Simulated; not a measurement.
# BeK4As2, a composed functional: a self-consistent calculation at fixed positions

Program: an electronic-structure code (development build), plane waves with its own PAW datasets. The cell matches entry 8104384 of the Crystallography Open Database, at 1.011 times its volume per atom.

## Input

Lengths are in Å, energies in eV and positions fractional. Keys for the starting density, mixing and convergence are left out.

```yaml
crystal:
  lattice:
    - [2.850467, 4.937153, 0.0]
    - [-2.850467, 4.937153, 0.0]
    - [0.0, -3.291432, 8.630632]
  atoms:
    - { symbol: Be, position: [0.0, 0.0, 0.0] }
    - { symbol: K, position: [0.37615, 0.37615, 0.12845] }
    - { symbol: K, position: [0.62385, 0.62385, 0.87155] }
    - { symbol: As, position: [0.07985, 0.07985, 0.23955] }
    - { symbol: As, position: [0.92015, 0.92015, 0.76045] }
    - { symbol: K, position: [0.20833, 0.20833, 0.62499] }
    - { symbol: K, position: [0.79167, 0.79167, 0.37501] }
kpoints:
  mp_grid: { grid: [4, 4, 2], shift: [0.0, 0.0, 0.5] }
magnetization:
  spin_polarized: false
scf:
  occupations: { method: fermi_dirac }
  lower_state_search: "off"
hamiltonian:
  pseudopotentials: { kind: paw }
  xc: { exchange: rpw86, correlation: lyp }
basis:
  ecutwfc: 420
```

## Result

- Free energy: -16103.2169 eV per cell, -2300.4596 eV per atom (its zero depends on the PAW datasets)
- Energy extrapolated to zero smearing: -16103.2160 eV per cell
- Valence electrons: 68
- k-points at the start of the run: 10
- Spin: not polarised

Electrons near each atom are the smooth valence density's integral over a sphere (radii in Å: Be 1.31, K 1.40, As 1.40). The spheres may overlap, only waves up to 11 Å⁻¹ are summed, and the values aren't ionic charges.

| Atom | Electrons |
|---|---|
| Be 1 | 2.10 |
| K 2 | 7.83 |
| K 3 | 7.83 |
| As 4 | 14.11 |
| As 5 | 14.11 |
| K 6 | 7.83 |
| K 7 | 7.83 |

Long-wave Fourier components of the smooth valence density, as its integral over the cell times exp(-iG·r), in electrons:

| h k l | d, Å | Re | Im |
|---|---|---|---|
| 0 0 1 | 8.631 | 3.36 | 0.00 |
| 0 1 0 | 4.850 | 17.7 | 0.00 |
| 1 0 0 | 4.850 | 17.7 | 0.00 |
| 1 1 -1 | 4.850 | 17.7 | 0.00 |
| 0 1 -1 | 4.613 | 3.41 | 0.00 |
| 1 0 -1 | 4.613 | 3.41 | 0.00 |
| 1 1 0 | 4.613 | 3.41 | 0.00 |
| 0 0 2 | 4.315 | -24.2 | 0.00 |
| 1 1 -2 | 3.926 | -15.2 | 0.00 |
| 0 1 1 | 3.926 | -15.2 | 0.00 |
| 1 0 1 | 3.926 | -15.2 | 0.00 |
| 1 1 1 | 3.573 | 2.33 | 0.00 |
| 0 1 -2 | 3.573 | 2.33 | 0.00 |
| 1 0 -2 | 3.573 | 2.33 | 0.00 |

This state isn't known to be the ground state.
